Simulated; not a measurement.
# O8Mo2Hg2, revPBE with spin-orbit coupling: a self-consistent calculation at fixed positions

Program: an electronic-structure code (development build), plane waves with its own PAW datasets. The cell is strained, with displaced atoms. It was generated, and needn't be a real material.

## Input

Lengths are in Å, energies in eV and positions fractional. Keys for the starting density, mixing and convergence are left out.

```yaml
crystal:
  lattice:
    - [-0.135499, 5.820738, -0.005266]
    - [5.655057, -3.036604, -0.025846]
    - [1.958709, -0.039561, -4.628199]
  atoms:
    - { symbol: O, position: [0.192455, 0.203834, 0.968874] }
    - { symbol: O, position: [0.991362, 0.802393, 0.536453] }
    - { symbol: O, position: [0.808638, 0.792158, 0.037432] }
    - { symbol: O, position: [0.01249, 0.200595, 0.466357] }
    - { symbol: O, position: [0.487662, 0.227588, 0.525807] }
    - { symbol: O, position: [0.2462, 0.766668, 0.96902] }
    - { symbol: O, position: [0.516708, 0.766916, 0.4759] }
    - { symbol: O, position: [0.747778, 0.227373, 0.028278] }
    - { symbol: Mo, position: [0.190557, 0.003917, 0.752639] }
    - { symbol: Mo, position: [0.813958, 0.997494, 0.262019] }
    - { symbol: Hg, position: [0.498681, 0.504205, 0.992647] }
    - { symbol: Hg, position: [0.995132, 0.505766, 0.50375] }
kpoints:
  mp_grid: { grid: [4, 4, 4], shift: [0.0, 0.0, 0.0] }
magnetization:
  noncollinear: true
  spin_orbit: true
scf:
  occupations: { method: fermi_dirac }
hamiltonian:
  pseudopotentials: { kind: paw_fr }
  xc: revpbe
basis:
  ecutwfc: 420
```

## Result

- Free energy: -42198.7072 eV per cell, -3516.5589 eV per atom (its zero depends on the PAW datasets)
- Energy extrapolated to zero smearing: -42198.7071 eV per cell
- Valence electrons: 116
- k-points at the start of the run: 36
- Spin: spinor wavefunctions, with every site's spin moment under 0.01 μB

Electrons near each atom are the smooth valence density's integral over a sphere (radii in Å: O 0.95, Mo 1.40, Hg 1.40). The spheres may overlap, only waves up to 11 Å⁻¹ are summed, and the values aren't ionic charges.

| Atom | Electrons |
|---|---|
| O 1 | 5.84 |
| O 2 | 5.83 |
| O 3 | 5.81 |
| O 4 | 5.80 |
| O 5 | 5.80 |
| O 6 | 5.76 |
| O 7 | 5.83 |
| O 8 | 5.72 |
| Mo 9 | 14.43 |
| Mo 10 | 14.41 |
| Hg 11 | 18.94 |
| Hg 12 | 18.65 |

Long-wave Fourier components of the smooth valence density, as its integral over the cell times exp(-iG·r), in electrons:

| h k l | d, Å | Re | Im |
|---|---|---|---|
| 1 -1 0 | 5.156 | 12.4 | -0.80 |
| 0 1 0 | 5.131 | -2.41 | 0.99 |
| 1 0 0 | 4.969 | 12.0 | 0.28 |
| 0 0 1 | 4.618 | -0.60 | 1.16 |
| 0 1 1 | 4.402 | -0.98 | -1.18 |
| 1 -1 -1 | 3.834 | 5.08 | 0.66 |
| 1 0 1 | 3.764 | -4.92 | -1.92 |
| 1 -1 1 | 3.147 | 40.2 | 0.38 |
| 1 0 -1 | 3.098 | -40.2 | -0.69 |
| 1 -2 -1 | 3.045 | -39.8 | -1.91 |
| 1 -2 0 | 3.005 | 7.62 | 0.02 |
| 1 1 1 | 2.934 | 37.6 | -0.30 |
| 0 1 -1 | 2.909 | -0.76 | 0.67 |
| 2 -1 0 | 2.908 | -28.5 | -1.58 |

This state isn't known to be the ground state.
